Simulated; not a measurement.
# Li2La2Fe2O8, RPBE: a self-consistent calculation at fixed positions

Program: an electronic-structure code (development build), plane waves with its own PAW datasets. The cell is a known structure type with other elements put in, at an estimated volume. It was generated, and needn't be a real material.

## Input

Lengths are in Å, energies in eV and positions fractional. Keys for the starting density, mixing and convergence are left out.

```yaml
crystal:
  lattice:
    - [3.7151966, 0.0, 0.0]
    - [0.0, 3.7151966, 0.0]
    - [0.0, 0.0, 11.90157273]
  atoms:
    - { symbol: Li, position: [0.0, 0.0, 0.0] }
    - { symbol: Li, position: [0.5, 0.5, 0.0] }
    - { symbol: La, position: [0.0, 0.5, 0.3802] }
    - { symbol: La, position: [0.5, 0.0, 0.6198] }
    - { symbol: Fe, position: [0.0, 0.5, 0.795] }
    - { symbol: Fe, position: [0.5, 0.0, 0.205] }
    - { symbol: O, position: [0.0, 0.0, 0.757] }
    - { symbol: O, position: [0.5, 0.5, 0.757] }
    - { symbol: O, position: [0.5, 0.5, 0.243] }
    - { symbol: O, position: [0.0, 0.0, 0.243] }
    - { symbol: O, position: [0.0, 0.5, 0.582] }
    - { symbol: O, position: [0.5, 0.0, 0.418] }
    - { symbol: O, position: [0.0, 0.5, 0.941] }
    - { symbol: O, position: [0.5, 0.0, 0.059] }
kpoints:
  mp_grid: { grid: [5, 5, 2], shift: [0.5, 0.5, 0.0] }
magnetization:
  spin_polarized: false
scf:
  occupations: { method: methfessel_paxton, width: 0.013 }
  lower_state_search: "off"
hamiltonian:
  pseudopotentials: { kind: paw }
  xc: rpbe
basis:
  ecutwfc: 420
```

## Result

- Free energy: -26463.1949 eV per cell, -1890.2282 eV per atom (its zero depends on the PAW datasets)
- Energy extrapolated to zero smearing: -26463.1948 eV per cell
- Valence electrons: 108
- k-points at the start of the run: 12
- Spin: not polarised

Electrons near each atom are the smooth valence density's integral over a sphere (radii in Å: Li 1.40, La 1.40, Fe 1.40, O 0.95). The spheres may overlap, only waves up to 11 Å⁻¹ are summed, and the values aren't ionic charges.

| Atom | Electrons |
|---|---|
| Li 1 | 3.54 |
| Li 2 | 3.54 |
| La 3 | 8.28 |
| La 4 | 8.28 |
| Fe 5 | 16.91 |
| Fe 6 | 16.91 |
| O 7 | 5.69 |
| O 8 | 5.69 |
| O 9 | 5.69 |
| O 10 | 5.69 |
| O 11 | 5.63 |
| O 12 | 5.63 |
| O 13 | 5.71 |
| O 14 | 5.71 |

Long-wave Fourier components of the smooth valence density, as its integral over the cell times exp(-iG·r), in electrons:

| h k l | d, Å | Re | Im |
|---|---|---|---|
| 0 0 1 | 11.902 | 1.31 | 0.00 |
| 0 0 2 | 5.951 | -26.4 | 0.00 |
| 0 0 3 | 3.967 | -5.71 | 0.00 |
| 0 1 1 | 3.546 | 0.00 | -24.8 |
| 0 1 -1 | 3.546 | 0.00 | 24.8 |
| 1 0 1 | 3.546 | 0.00 | 24.8 |
| 1 0 -1 | 3.546 | 0.00 | -24.8 |
| 0 1 2 | 3.151 | 0.00 | -19.5 |
| 0 1 -2 | 3.151 | 0.00 | 19.5 |
| 1 0 2 | 3.151 | 0.00 | 19.5 |
| 1 0 -2 | 3.151 | 0.00 | -19.5 |
| 0 0 4 | 2.975 | 19.5 | 0.00 |
| 0 1 3 | 2.712 | 0.00 | 3.15 |
| 0 1 -3 | 2.712 | 0.00 | -3.15 |

This state isn't known to be the ground state.
